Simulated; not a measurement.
# CoSe, PBE0: a self-consistent calculation at fixed positions

Program: an electronic-structure code (development build), plane waves with its own PAW datasets. The cell is a known structure type with other elements put in, at an estimated volume. It was generated, and needn't be a real material.

## Input

Lengths are in Å, energies in eV and positions fractional. Keys for the starting density, mixing and convergence are left out.

```yaml
crystal:
  lattice:
    - [0.0, 2.782512, 2.782512]
    - [2.782512, 0.0, 2.782512]
    - [2.782512, 2.782512, 0.0]
  atoms:
    - { symbol: Co, position: [0.0, 0.0, 0.0], spin: 3.0 }
    - { symbol: Se, position: [0.25, 0.25, 0.25] }
kpoints:
  mp_grid: { grid: [6, 6, 6], shift: [0, 0, 0] }
magnetization:
  spin_polarized: true
scf:
  occupations: { method: fermi_dirac }
hamiltonian:
  pseudopotentials: { kind: paw }
  xc: pbe0
basis:
  ecutwfc: 420
```

## Result

- Free energy: -10596.1039 eV per cell, -5298.0519 eV per atom (its zero depends on the PAW datasets)
- Energy extrapolated to zero smearing: -10596.1038 eV per cell
- Valence electrons: 33
- k-points at the start of the run: 16
- Spin: collinear
- Total spin moment of the cell: about 3.0 μB

Electrons near each atom are the smooth valence density's integral over a sphere (radii in Å: Co 1.39, Se 1.40). The spheres may overlap, only waves up to 11 Å⁻¹ are summed, and the values aren't ionic charges. The spin moments are the program's own, from other spheres that don't overlap.

| Atom | Electrons | Spin moment, μB |
|---|---|---|
| Co 1 | 16.27 | 2.59 |
| Se 2 | 15.27 | 0.12 |

Long-wave Fourier components of the smooth valence density, as the integral over the cell of the density times exp(-iG·r), in electrons:

| h k l | d, Å | Re | Im |
|---|---|---|---|
| 0 0 1 | 3.213 | 12.9 | -11.4 |
| 0 1 0 | 3.213 | 12.9 | -11.4 |
| 1 0 0 | 3.213 | 12.9 | -11.4 |
| 1 1 1 | 3.213 | 12.9 | 11.4 |
| 0 1 1 | 2.783 | 1.64 | 0.00 |
| 1 0 1 | 2.783 | 1.64 | 0.00 |
| 1 1 0 | 2.783 | 1.64 | 0.00 |
| 0 1 -1 | 1.968 | 17.1 | 0.00 |
| 1 0 -1 | 1.968 | 17.1 | 0.00 |
| 1 1 2 | 1.968 | 17.1 | 0.00 |
| 1 2 1 | 1.968 | 17.1 | 0.00 |
| 1 -1 0 | 1.968 | 17.1 | 0.00 |
| 2 1 1 | 1.968 | 17.1 | 0.00 |
| 0 1 2 | 1.678 | 8.10 | 6.36 |

This state isn't known to be the ground state.
